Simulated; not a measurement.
# Lu2MnTeO6, r2SCAN: a self-consistent calculation at fixed positions

Program: an electronic-structure code (development build), plane waves with its own PAW datasets. The cell is a known structure type with other elements put in, at an estimated volume. It was generated, and needn't be a real material.

## Input

Lengths are in Å, energies in eV and positions fractional. Keys for the starting density, mixing and convergence are left out.

```yaml
crystal:
  lattice:
    - [0.0, 3.89667021, 3.89667021]
    - [3.89667021, 0.0, 3.89667021]
    - [3.89667021, 3.89667021, 0.0]
  atoms:
    - { symbol: Lu, position: [0.25, 0.25, 0.25] }
    - { symbol: Lu, position: [0.75, 0.75, 0.75] }
    - { symbol: Mn, position: [0.0, 0.0, 0.0] }
    - { symbol: Te, position: [0.5, 0.5, 0.5] }
    - { symbol: O, position: [0.73535, 0.26465, 0.26465] }
    - { symbol: O, position: [0.26465, 0.73535, 0.26465] }
    - { symbol: O, position: [0.26465, 0.73535, 0.73535] }
    - { symbol: O, position: [0.73535, 0.26465, 0.73535] }
    - { symbol: O, position: [0.26465, 0.26465, 0.73535] }
    - { symbol: O, position: [0.73535, 0.73535, 0.26465] }
kpoints:
  mp_grid: { grid: [4, 4, 4], shift: [0.0, 0.0, 0.0] }
magnetization:
  spin_polarized: false
scf:
  occupations: { method: fermi_dirac }
  lower_state_search: "off"
hamiltonian:
  pseudopotentials: { kind: paw }
  xc: r2scan
basis:
  ecutwfc: 500
```

## Result

- Free energy: -43795.7382 eV per cell, -4379.5738 eV per atom (its zero depends on the PAW datasets)
- Energy extrapolated to zero smearing: -43795.6828 eV per cell
- Valence electrons: 117
- k-points at the start of the run: 8
- Spin: not polarised

Electrons near each atom are the smooth valence density's integral over a sphere (radii in Å: Lu 1.40, Mn 1.40, Te 1.40, O 0.95). The spheres may overlap, only waves up to 11 Å⁻¹ are summed, and the values aren't ionic charges.

| Atom | Electrons |
|---|---|
| Lu 1 | 22.63 |
| Lu 2 | 22.63 |
| Mn 3 | 14.96 |
| Te 4 | 16.49 |
| O 5 | 5.86 |
| O 6 | 5.86 |
| O 7 | 5.86 |
| O 8 | 5.86 |
| O 9 | 5.86 |
| O 10 | 5.86 |

Long-wave Fourier components of the smooth valence density, as its integral over the cell times exp(-iG·r), in electrons:

| h k l | d, Å | Re | Im |
|---|---|---|---|
| 0 0 1 | 4.500 | -2.28 | 0.00 |
| 0 1 0 | 4.500 | -2.28 | 0.00 |
| 1 0 0 | 4.500 | -2.28 | 0.00 |
| 1 1 1 | 4.500 | -2.28 | 0.00 |
| 0 1 1 | 3.897 | -5.49 | 0.00 |
| 1 0 1 | 3.897 | -5.49 | 0.00 |
| 1 1 0 | 3.897 | -5.49 | 0.00 |
| 1 2 1 | 2.755 | 42.8 | 0.00 |
| 2 1 1 | 2.755 | 42.8 | 0.00 |
| 0 1 -1 | 2.755 | 42.8 | 0.00 |
| 1 0 -1 | 2.755 | 42.8 | 0.00 |
| 1 1 2 | 2.755 | 42.8 | 0.00 |
| 1 -1 0 | 2.755 | 42.8 | 0.00 |
| 0 1 2 | 2.350 | 2.22 | 0.00 |

This state isn't known to be the ground state.
